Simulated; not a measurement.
# ZnPtC6N6, a composed functional: a self-consistent calculation at fixed positions

Program: an electronic-structure code (development build), plane waves with its own PAW datasets. The cell is strained, with displaced atoms. It was generated, and needn't be a real material.

## Input

Lengths are in Å, energies in eV and positions fractional. Keys for the starting density, mixing and convergence are left out.

```yaml
crystal:
  lattice:
    - [0.06829962, 5.27538019, 5.08760745]
    - [5.34679521, 0.03940916, 5.11649791]
    - [5.33245959, 5.28993503, 0.05374478]
  atoms:
    - { symbol: Zn, position: [0.51010474, 0.50289632, 0.50429425] }
    - { symbol: Pt, position: [0.99576445, 0.01818204, 0.99402223] }
    - { symbol: C, position: [0.19695562, 0.19900441, 0.80159557] }
    - { symbol: C, position: [0.80816613, 0.79799916, 0.20161445] }
    - { symbol: C, position: [0.8132776, 0.18744852, 0.19023141] }
    - { symbol: C, position: [0.2001273, 0.79573014, 0.80734921] }
    - { symbol: C, position: [0.19335686, 0.81216223, 0.1822239] }
    - { symbol: C, position: [0.80845053, 0.18815434, 0.80942557] }
    - { symbol: "N", position: [0.30139605, 0.28049996, 0.71465646] }
    - { symbol: "N", position: [0.69501795, 0.70771647, 0.29959646] }
    - { symbol: "N", position: [0.69389428, 0.31254581, 0.28936603] }
    - { symbol: "N", position: [0.31115448, 0.70599933, 0.69205067] }
    - { symbol: "N", position: [0.29436194, 0.69321981, 0.31229556] }
    - { symbol: "N", position: [0.69649196, 0.31896395, 0.68232445] }
kpoints:
  mp_grid: { grid: [3, 3, 3], shift: [0.5, 0.0, 0.5] }
magnetization:
  spin_polarized: false
scf:
  occupations: { method: fermi_dirac }
  lower_state_search: "off"
hamiltonian:
  pseudopotentials: { kind: paw }
  xc:
    exchange: { pbe: { weight: 1.0, kappa: 0.772, mu: 0.2708 } }
    correlation: lyp
total_charge: 1
basis:
  ecutwfc: 420
```

## Result

- Free energy: -19759.9123 eV per cell, -1411.4223 eV per atom (its zero depends on the PAW datasets)
- Energy extrapolated to zero smearing: -19759.7868 eV per cell
- Valence electrons: 83
- k-points at the start of the run: 14
- Spin: not polarised

Electrons near each atom are the smooth valence density's integral over a sphere (radii in Å: Zn 1.40, Pt 1.40, C 1.06, N 1.02). The spheres may overlap, only waves up to 11 Å⁻¹ are summed, and the values aren't ionic charges.

| Atom | Electrons |
|---|---|
| Zn 1 | 11.68 |
| Pt 2 | 17.71 |
| C 3 | 5.67 |
| C 4 | 5.15 |
| C 5 | 4.56 |
| C 6 | 4.83 |
| C 7 | 4.38 |
| C 8 | 4.28 |
| N 9 | 5.89 |
| N 10 | 5.66 |
| N 11 | 5.17 |
| N 12 | 5.48 |
| N 13 | 5.11 |
| N 14 | 5.08 |

Long-wave Fourier components of the smooth valence density, as its integral over the cell times exp(-iG·r), in electrons:

| h k l | d, Å | Re | Im |
|---|---|---|---|
| 1 1 1 | 6.080 | 4.06 | 0.42 |
| 0 1 0 | 6.020 | 3.12 | -1.16 |
| 0 0 1 | 5.995 | 3.26 | 0.85 |
| 1 0 0 | 5.975 | 2.91 | 0.78 |
| 0 1 1 | 5.305 | 43.6 | -2.01 |
| 1 0 1 | 5.263 | 44.2 | -0.67 |
| 1 1 0 | 5.075 | 42.1 | -3.14 |
| 1 1 2 | 3.755 | 15.0 | -2.58 |
| 1 -1 0 | 3.717 | 15.2 | 0.77 |
| 1 2 1 | 3.696 | 12.9 | -3.43 |
| 2 1 1 | 3.662 | 14.0 | -2.46 |
| 0 1 -1 | 3.644 | 14.2 | -2.71 |
| 1 0 -1 | 3.638 | 13.8 | -0.22 |
| 1 2 2 | 3.208 | 3.48 | -0.58 |

This state isn't known to be the ground state.
